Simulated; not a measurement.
# F6CrHg, r2SCAN: a self-consistent calculation at fixed positions

Program: an electronic-structure code (development build), plane waves with its own PAW datasets. The cell is strained, with displaced atoms. It was generated, and needn't be a real material.

## Input

Lengths are in Å, energies in eV and positions fractional. Keys for the starting density, mixing and convergence are left out.

```yaml
crystal:
  lattice:
    - [5.286119, -0.000385, 0.002411]
    - [-2.643393, 4.584821, -0.001401]
    - [0.002458, -3.056624, 4.916633]
  atoms:
    - { symbol: F, position: [0.290704, 0.83899, 0.763123] }
    - { symbol: F, position: [0.923596, 0.184889, 0.793402] }
    - { symbol: F, position: [0.614229, 0.526897, 0.765855] }
    - { symbol: F, position: [0.773977, 0.171853, 0.220595] }
    - { symbol: F, position: [0.061958, 0.824939, 0.195335] }
    - { symbol: F, position: [0.366479, 0.442544, 0.195172] }
    - { symbol: Cr, position: [0.014044, 0.005808, 0.97153] }
    - { symbol: Hg, position: [0.515448, 0.982186, 0.48239] }
kpoints:
  mp_grid: { grid: [4, 5, 4], shift: [0.5, 0.0, 0.0] }
magnetization:
  spin_polarized: false
scf:
  occupations: { method: fermi_dirac }
  lower_state_search: "off"
hamiltonian:
  pseudopotentials: { kind: paw }
  xc: r2scan
basis:
  ecutwfc: 500
```

## Result

- Free energy: -22066.5841 eV per cell, -2758.3230 eV per atom (its zero depends on the PAW datasets)
- Energy extrapolated to zero smearing: -22066.4116 eV per cell
- Valence electrons: 76
- k-points at the start of the run: 40
- Spin: not polarised

Electrons near each atom are the smooth valence density's integral over a sphere (radii in Å: F 0.96, Cr 1.40, Hg 1.40). The spheres may overlap, only waves up to 11 Å⁻¹ are summed, and the values aren't ionic charges.

| Atom | Electrons |
|---|---|
| F 1 | 6.64 |
| F 2 | 6.69 |
| F 3 | 6.64 |
| F 4 | 6.64 |
| F 5 | 6.63 |
| F 6 | 6.69 |
| Cr 7 | 13.48 |
| Hg 8 | 18.32 |

Long-wave Fourier components of the smooth valence density, as its integral over the cell times exp(-iG·r), in electrons:

| h k l | d, Å | Re | Im |
|---|---|---|---|
| 0 0 1 | 4.917 | 3.48 | 0.78 |
| 0 1 -1 | 4.378 | -1.92 | -2.65 |
| 1 0 0 | 4.374 | -2.82 | 0.66 |
| 1 -1 0 | 4.373 | -4.41 | 4.12 |
| 0 1 0 | 3.893 | 24.5 | -0.23 |
| 1 -1 1 | 3.892 | 25.5 | -1.19 |
| 1 0 -1 | 3.889 | 27.2 | -2.91 |
| 0 1 -2 | 2.873 | 18.5 | -4.97 |
| 1 0 1 | 2.873 | 21.0 | -2.40 |
| 1 -1 -1 | 2.871 | 21.2 | -3.59 |
| 1 -2 1 | 2.646 | 1.19 | -1.38 |
| 1 1 -1 | 2.646 | 3.73 | -2.51 |
| 2 -1 0 | 2.643 | 8.14 | -3.57 |
| 1 -1 2 | 2.481 | -4.52 | -0.34 |

This state isn't known to be the ground state.
